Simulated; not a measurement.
# Nd2PdK2O6, r2SCAN: a self-consistent calculation at fixed positions

Program: an electronic-structure code (development build), plane waves with its own PAW datasets. The cell is a crystal's, with a point defect. It was generated, and needn't be a real material.

## Input

Lengths are in Å, energies in eV and positions fractional. Keys for the starting density, mixing and convergence are left out.

```yaml
crystal:
  lattice:
    - [-0.033804, 4.058197, 0.001685]
    - [6.679477, -2.085684, 0.019725]
    - [1.899149, -0.019359, -7.175708]
  atoms:
    - { symbol: Nd, position: [0.668634, 0.310393, 0.921656] }
    - { symbol: Nd, position: [0.35634, 0.705197, 0.074575] }
    - { symbol: Pd, position: [0.986299, 0.003471, 0.226886] }
    - { symbol: K, position: [0.380387, 0.717813, 0.565354] }
    - { symbol: K, position: [0.659052, 0.286859, 0.445786] }
    - { symbol: O, position: [0.846279, 0.661651, 0.856005] }
    - { symbol: O, position: [0.188118, 0.350008, 0.119341] }
    - { symbol: O, position: [0.485095, 0.987105, 0.804312] }
    - { symbol: O, position: [0.509518, 0.01942, 0.197525] }
    - { symbol: O, position: [0.152198, 0.299482, 0.725744] }
    - { symbol: O, position: [0.839676, 0.695952, 0.277854] }
kpoints:
  mp_grid: { grid: [5, 3, 3], shift: [0.5, 0.5, 0.0] }
magnetization:
  spin_polarized: false
scf:
  occupations: { method: cold, width: 0.0221 }
  lower_state_search: standard
hamiltonian:
  pseudopotentials: { kind: paw }
  xc: r2scan
total_charge: 1
basis:
  ecutwfc: 500
```

## Result

- Free energy: -28181.1727 eV per cell, -2561.9248 eV per atom (its zero depends on the PAW datasets)
- Energy extrapolated to zero smearing: -28181.1711 eV per cell
- Valence electrons: 99
- k-points at the start of the run: 23
- Spin: not polarised

Electrons near each atom are the smooth valence density's integral over a sphere (radii in Å: Nd 1.40, Pd 1.40, K 1.40, O 0.95). The spheres may overlap, only waves up to 11 Å⁻¹ are summed, and the values aren't ionic charges.

| Atom | Electrons |
|---|---|
| Nd 1 | 11.33 |
| Nd 2 | 11.32 |
| Pd 3 | 17.39 |
| K 4 | 7.84 |
| K 5 | 7.82 |
| O 6 | 5.49 |
| O 7 | 5.58 |
| O 8 | 5.40 |
| O 9 | 5.66 |
| O 10 | 5.43 |
| O 11 | 5.59 |

Long-wave Fourier components of the smooth valence density, as its integral over the cell times exp(-iG·r), in electrons:

| h k l | d, Å | Re | Im |
|---|---|---|---|
| 0 0 1 | 7.181 | 18.4 | -14.7 |
| 0 1 0 | 6.446 | 6.87 | 0.02 |
| 0 1 1 | 5.544 | 5.39 | -15.8 |
| 0 1 -1 | 4.288 | -6.00 | 14.3 |
| 1 -1 0 | 3.888 | -3.27 | 1.95 |
| 1 0 0 | 3.853 | -3.10 | 2.31 |
| 0 0 2 | 3.591 | -12.9 | -3.87 |
| 0 1 2 | 3.540 | -13.4 | -4.76 |
| 1 -1 -1 | 3.535 | -3.14 | 13.2 |
| 1 0 1 | 3.506 | 1.03 | -12.9 |
| 1 -1 1 | 3.314 | 1.09 | -12.4 |
| 1 0 -1 | 3.294 | -0.85 | 9.96 |
| 0 2 1 | 3.265 | -0.93 | -11.7 |
| 0 2 0 | 3.223 | -10.4 | 0.51 |

This state isn't known to be the ground state.
